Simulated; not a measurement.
# Tm2Ni2Mg3, PBE +U: a self-consistent calculation at fixed positions

Program: an electronic-structure code (development build), plane waves with its own PAW datasets. The cell is a known structure type with other elements put in, then strained and with its atoms displaced. It was generated, and needn't be a real material.

## Input

Lengths are in Å, energies in eV and positions fractional. Keys for the starting density, mixing and convergence are left out.

```yaml
crystal:
  lattice:
    - [3.992952, 0.11934, 0.057145]
    - [1.678495, -10.591572, 0.385823]
    - [-0.052542, 0.123278, -3.638318]
  atoms:
    - { symbol: Tm, position: [0.18478, 0.649236, 0.977516], spin: 2.0 }
    - { symbol: Tm, position: [0.838881, 0.34308, 0.00922], spin: -2.0 }
    - { symbol: Ni, position: [0.265809, 0.427904, 0.524312], spin: 2.0 }
    - { symbol: Ni, position: [0.700059, 0.580053, 0.488034], spin: -2.0 }
    - { symbol: Mg, position: [0.439281, 0.1465, 0.493266], spin: 0.0 }
    - { symbol: Mg, position: [0.559194, 0.846397, 0.515663], spin: 0.0 }
    - { symbol: Mg, position: [0.005265, 0.00964, 0.975287], spin: 0.0 }
kpoints:
  mp_grid: { grid: [5, 2, 5], shift: [0.0, 0.0, 0.0] }
magnetization:
  spin_polarized: true
scf:
  occupations: { method: fermi_dirac }
hamiltonian:
  pseudopotentials: { kind: paw }
  xc: pbe
  hubbard:
    projectors: all-electron-ortho-atomic
    sites:
      - { species: Ni, l: d, u: 3.96, j: 0.88 }
      - { species: Tm, l: f, u: 7.17, j: 0.82 }
basis:
  ecutwfc: 420
```

## Result

- Free energy: -43271.0473 eV per cell, -6181.5782 eV per atom (its zero depends on the PAW datasets)
- Energy extrapolated to zero smearing: -43270.9585 eV per cell
- Valence electrons: 112
- k-points at the start of the run: 26
- Spin: collinear
- Total spin moment of the cell: about 0.1 μB

Electrons near each atom are the smooth valence density's integral over a sphere (radii in Å: Tm 1.40, Ni 1.38, Mg 1.40). The spheres may overlap, only waves up to 11 Å⁻¹ are summed, and the values aren't ionic charges. The spin moments are the program's own, from other spheres that don't overlap.

| Atom | Electrons | Spin moment, μB |
|---|---|---|
| Tm 1 | 20.70 | 1.92 |
| Tm 2 | 20.69 | -1.87 |
| Ni 3 | 17.65 | 0.00 |
| Ni 4 | 17.64 | 0.00 |
| Mg 5 | 8.89 | 0.00 |
| Mg 6 | 8.86 | 0.00 |
| Mg 7 | 8.87 | 0.00 |

Long-wave Fourier components of the smooth valence density, as its integral over the cell times exp(-iG·r), in electrons:

| h k l | d, Å | Re | Im |
|---|---|---|---|
| 0 1 0 | 10.618 | -35.6 | -0.16 |
| 0 2 0 | 5.309 | 8.49 | -2.90 |
| 1 0 0 | 3.962 | 3.53 | -2.24 |
| 1 1 0 | 3.875 | 2.65 | -2.61 |
| 0 0 1 | 3.631 | -3.08 | 4.21 |
| 1 -1 0 | 3.568 | -11.3 | 6.08 |
| 0 3 0 | 3.539 | 21.9 | 0.32 |
| 0 1 -1 | 3.510 | 7.23 | -1.41 |
| 1 2 0 | 3.386 | -6.78 | 0.81 |
| 0 1 1 | 3.365 | 3.21 | -2.40 |
| 0 2 -1 | 3.098 | -14.8 | -1.50 |
| 1 -2 0 | 3.000 | 12.0 | -6.27 |
| 0 2 1 | 2.905 | -15.0 | 1.22 |
| 1 3 0 | 2.822 | 12.6 | -1.54 |

This state isn't known to be the ground state. An open f shell has many self-consistent states, and a run often ends in a higher one.
